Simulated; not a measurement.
# Al4K, a composed functional: a self-consistent calculation at fixed positions

Program: an electronic-structure code (development build), plane waves with its own PAW datasets. The cell is a known structure type with other elements put in, then strained and with its atoms displaced. It was generated, and needn't be a real material.

## Input

Lengths are in Å, energies in eV and positions fractional. Keys for the starting density, mixing and convergence are left out.

```yaml
crystal:
  lattice:
    - [0.111344, -0.00468, 4.119469]
    - [3.403716, -3.299104, 2.153291]
    - [3.254311, 3.261043, -1.973725]
  atoms:
    - { symbol: Al, position: [0.403589, 0.76771, 0.651068] }
    - { symbol: Al, position: [0.22366, 0.419402, 0.807053] }
    - { symbol: Al, position: [0.644043, 0.174127, 0.427028] }
    - { symbol: Al, position: [0.737912, 0.619315, 0.136418] }
    - { symbol: K, position: [0.057613, 0.961802, 0.004033] }
kpoints:
  mp_grid: { grid: [5, 4, 4], shift: [0.5, 0.0, 0.5] }
magnetization:
  spin_polarized: false
scf:
  occupations: { method: fermi_dirac }
  lower_state_search: "off"
hamiltonian:
  pseudopotentials: { kind: paw }
  xc: { exchange: b88, correlation: pbe }
basis:
  ecutwfc: 420
```

## Result

- Free energy: -3697.6570 eV per cell, -739.5314 eV per atom (its zero depends on the PAW datasets)
- Energy extrapolated to zero smearing: -3697.6197 eV per cell
- Valence electrons: 21
- k-points at the start of the run: 40
- Spin: not polarised

Electrons near each atom are the smooth valence density's integral over a sphere (radii in Å: Al 1.40, K 1.40). The spheres may overlap, only waves up to 11 Å⁻¹ are summed, and the values aren't ionic charges.

| Atom | Electrons |
|---|---|
| Al 1 | 2.27 |
| Al 2 | 2.14 |
| Al 3 | 1.96 |
| Al 4 | 2.22 |
| K 5 | 8.34 |

Long-wave Fourier components of the smooth valence density, as its integral over the cell times exp(-iG·r), in electrons:

| h k l | d, Å | Re | Im |
|---|---|---|---|
| 0 1 0 | 4.695 | 5.00 | 2.15 |
| 0 0 1 | 4.642 | 6.13 | 0.74 |
| 1 1 0 | 3.587 | 5.45 | -0.70 |
| 1 1 -1 | 3.488 | 4.71 | -1.14 |
| 1 0 0 | 3.482 | 4.08 | -1.81 |
| 1 0 -1 | 3.418 | 4.03 | -1.70 |
| 0 1 1 | 3.325 | 4.18 | 1.25 |
| 0 1 -1 | 3.278 | 4.54 | 2.15 |
| 1 2 0 | 2.472 | 4.41 | 0.48 |
| 1 1 1 | 2.454 | 3.89 | -0.64 |
| 1 2 -1 | 2.429 | 3.93 | 0.49 |
| 1 0 1 | 2.410 | 3.79 | -1.52 |
| 1 -1 0 | 2.371 | 3.28 | -2.04 |
| 1 1 -2 | 2.361 | 3.82 | -0.25 |

This state isn't known to be the ground state.
